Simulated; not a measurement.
# P16Si8, PBE: a self-consistent calculation at fixed positions

Program: an electronic-structure code (development build), plane waves with its own PAW datasets. The cell is strained, with displaced atoms. It was generated, and needn't be a real material.

## Input

Lengths are in Å, energies in eV and positions fractional. Keys for the starting density, mixing and convergence are left out.

```yaml
crystal:
  lattice:
    - [5.815001, 0.03075, -5.764599]
    - [0.083213, 5.611625, 0.052463]
    - [5.699726, 0.135676, 5.649324]
  atoms:
    - { symbol: P, position: [0.008819, 0.375139, 0.372011] }
    - { symbol: P, position: [0.510316, 0.400134, 0.927506] }
    - { symbol: P, position: [0.104908, 0.649947, 0.994414] }
    - { symbol: P, position: [0.60413, 0.594788, 0.506133] }
    - { symbol: P, position: [0.123135, 0.11869, 0.751664] }
    - { symbol: P, position: [0.619932, 0.127153, 0.237169] }
    - { symbol: P, position: [0.246794, 0.886801, 0.371483] }
    - { symbol: P, position: [0.75827, 0.906029, 0.863847] }
    - { symbol: P, position: [0.003749, 0.591054, 0.624005] }
    - { symbol: P, position: [0.49536, 0.593102, 0.104278] }
    - { symbol: P, position: [0.390221, 0.388961, 0.502477] }
    - { symbol: P, position: [0.890774, 0.363136, 0.023882] }
    - { symbol: P, position: [0.350434, 0.933357, 0.736747] }
    - { symbol: P, position: [0.866889, 0.90964, 0.245997] }
    - { symbol: P, position: [0.243446, 0.114828, 0.140097] }
    - { symbol: P, position: [0.757527, 0.087477, 0.652834] }
    - { symbol: Si, position: [0.015753, 0.047267, 0.026945] }
    - { symbol: Si, position: [0.514691, 0.002616, 0.477987] }
    - { symbol: Si, position: [0.022434, 0.9761, 0.501639] }
    - { symbol: Si, position: [0.487024, 0.953743, 0.020677] }
    - { symbol: Si, position: [0.228698, 0.517601, 0.253625] }
    - { symbol: Si, position: [0.734765, 0.478205, 0.756684] }
    - { symbol: Si, position: [0.251762, 0.532366, 0.771561] }
    - { symbol: Si, position: [0.751323, 0.519373, 0.236479] }
kpoints:
  mp_grid: { grid: [3, 3, 3], shift: [0.0, 0.5, 0.5] }
magnetization:
  spin_polarized: false
scf:
  occupations: { method: gaussian, width: 0.0104 }
  lower_state_search: "off"
hamiltonian:
  pseudopotentials: { kind: paw }
  xc: pbe
basis:
  ecutwfc: 420
```

## Result

- Free energy: -17174.3951 eV per cell, -715.5998 eV per atom (its zero depends on the PAW datasets)
- Energy extrapolated to zero smearing: -17174.3950 eV per cell
- Valence electrons: 112
- k-points at the start of the run: 14
- Spin: not polarised

Electrons near each atom are the smooth valence density's integral over a sphere (radii in Å: P 1.39, Si 1.40). The spheres may overlap, only waves up to 11 Å⁻¹ are summed, and the values aren't ionic charges.

| Atom | Electrons |
|---|---|
| P 1 | 4.76 |
| P 2 | 5.24 |
| P 3 | 4.75 |
| P 4 | 4.84 |
| P 5 | 4.85 |
| P 6 | 4.85 |
| P 7 | 4.95 |
| P 8 | 4.90 |
| P 9 | 4.65 |
| P 10 | 5.49 |
| P 11 | 4.79 |
| P 12 | 4.97 |
| P 13 | 4.76 |
| P 14 | 4.75 |
| P 15 | 4.96 |
| P 16 | 5.01 |
| Si 17 | 4.30 |
| Si 18 | 3.69 |
| Si 19 | 3.80 |
| Si 20 | 3.75 |
| Si 21 | 3.78 |
| Si 22 | 3.53 |
| Si 23 | 3.55 |
| Si 24 | 3.65 |

Long-wave Fourier components of the smooth valence density, as its integral over the cell times exp(-iG·r), in electrons:

| h k l | d, Å | Re | Im |
|---|---|---|---|
| 1 0 0 | 8.188 | 1.08 | -1.32 |
| 0 0 1 | 8.021 | 2.22 | -2.09 |
| 1 0 1 | 5.755 | -0.31 | 1.70 |
| 1 0 -1 | 5.705 | 0.60 | 0.72 |
| 0 1 0 | 5.609 | 1.18 | -1.25 |
| 0 1 1 | 4.672 | -1.37 | -0.20 |
| 1 1 0 | 4.643 | 2.98 | -1.02 |
| 1 -1 0 | 4.612 | 0.41 | -0.03 |
| 0 1 -1 | 4.525 | 0.41 | -1.14 |
| 2 0 0 | 4.094 | 1.67 | -2.33 |
| 1 1 1 | 4.077 | 1.11 | -0.44 |
| 1 -1 -1 | 4.038 | 0.45 | 0.61 |
| 0 0 2 | 4.011 | 0.23 | -2.42 |
| 1 1 -1 | 3.962 | 2.04 | -0.85 |

This state isn't known to be the ground state.
